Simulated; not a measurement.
# CuCrS2, PBE: a self-consistent calculation at fixed positions

Program: an electronic-structure code (development build), plane waves with its own PAW datasets. The cell is strained, with displaced atoms. It was generated, and needn't be a real material.

## Input

Lengths are in Å, energies in eV and positions fractional. Keys for the starting density, mixing and convergence are left out.

```yaml
crystal:
  lattice:
    - [1.792939, 3.130255, 0.014196]
    - [-1.797363, 3.132809, 0.004156]
    - [0.019414, -2.068755, 6.402486]
  atoms:
    - { symbol: Cu, position: [0.120967, 0.150803, 0.452372] }
    - { symbol: Cr, position: [0.994845, 0.929642, 0.974349] }
    - { symbol: S, position: [0.240853, 0.307469, 0.794155] }
    - { symbol: S, position: [0.869834, 0.634441, 0.220527] }
kpoints:
  mp_grid: { grid: [6, 6, 3], shift: [0.0, 0.5, 0.5] }
magnetization:
  spin_polarized: false
scf:
  occupations: { method: fermi_dirac }
  lower_state_search: "off"
hamiltonian:
  pseudopotentials: { kind: paw }
  xc: pbe
basis:
  ecutwfc: 420
```

## Result

- Free energy: -11807.1895 eV per cell, -2951.7974 eV per atom (its zero depends on the PAW datasets)
- Energy extrapolated to zero smearing: -11807.0834 eV per cell
- Valence electrons: 45
- k-points at the start of the run: 54
- Spin: not polarised

Electrons near each atom are the smooth valence density's integral over a sphere (radii in Å: Cu 1.40, Cr 1.40, S 1.32). The spheres may overlap, only waves up to 11 Å⁻¹ are summed, and the values aren't ionic charges.

| Atom | Electrons |
|---|---|
| Cu 1 | 18.50 |
| Cr 2 | 13.44 |
| S 3 | 5.57 |
| S 4 | 5.34 |

Long-wave Fourier components of the smooth valence density, as the integral over the cell of the density times exp(-iG·r), in electrons:

| h k l | d, Å | Re | Im |
|---|---|---|---|
| 0 0 1 | 6.408 | -2.24 | -3.30 |
| 0 0 2 | 3.204 | 16.4 | 12.0 |
| 1 1 -1 | 3.088 | 14.8 | 16.4 |
| 1 0 0 | 3.077 | 22.2 | -10.5 |
| 0 1 0 | 3.076 | 14.3 | -8.35 |
| 1 1 0 | 2.983 | 1.22 | -9.18 |
| 0 1 -1 | 2.966 | -0.43 | 15.2 |
| 1 0 -1 | 2.955 | -1.79 | 12.6 |
| 1 0 1 | 2.622 | -0.26 | 6.22 |
| 1 1 -2 | 2.617 | 2.99 | -9.05 |
| 0 1 1 | 2.613 | -1.18 | 13.4 |
| 1 1 1 | 2.435 | 3.10 | 17.9 |
| 0 1 -2 | 2.424 | 8.48 | -12.0 |
| 1 0 -2 | 2.410 | 7.99 | -14.3 |

This state isn't known to be the ground state. Spin polarisation was switched off, and a magnetic state may lie much lower.
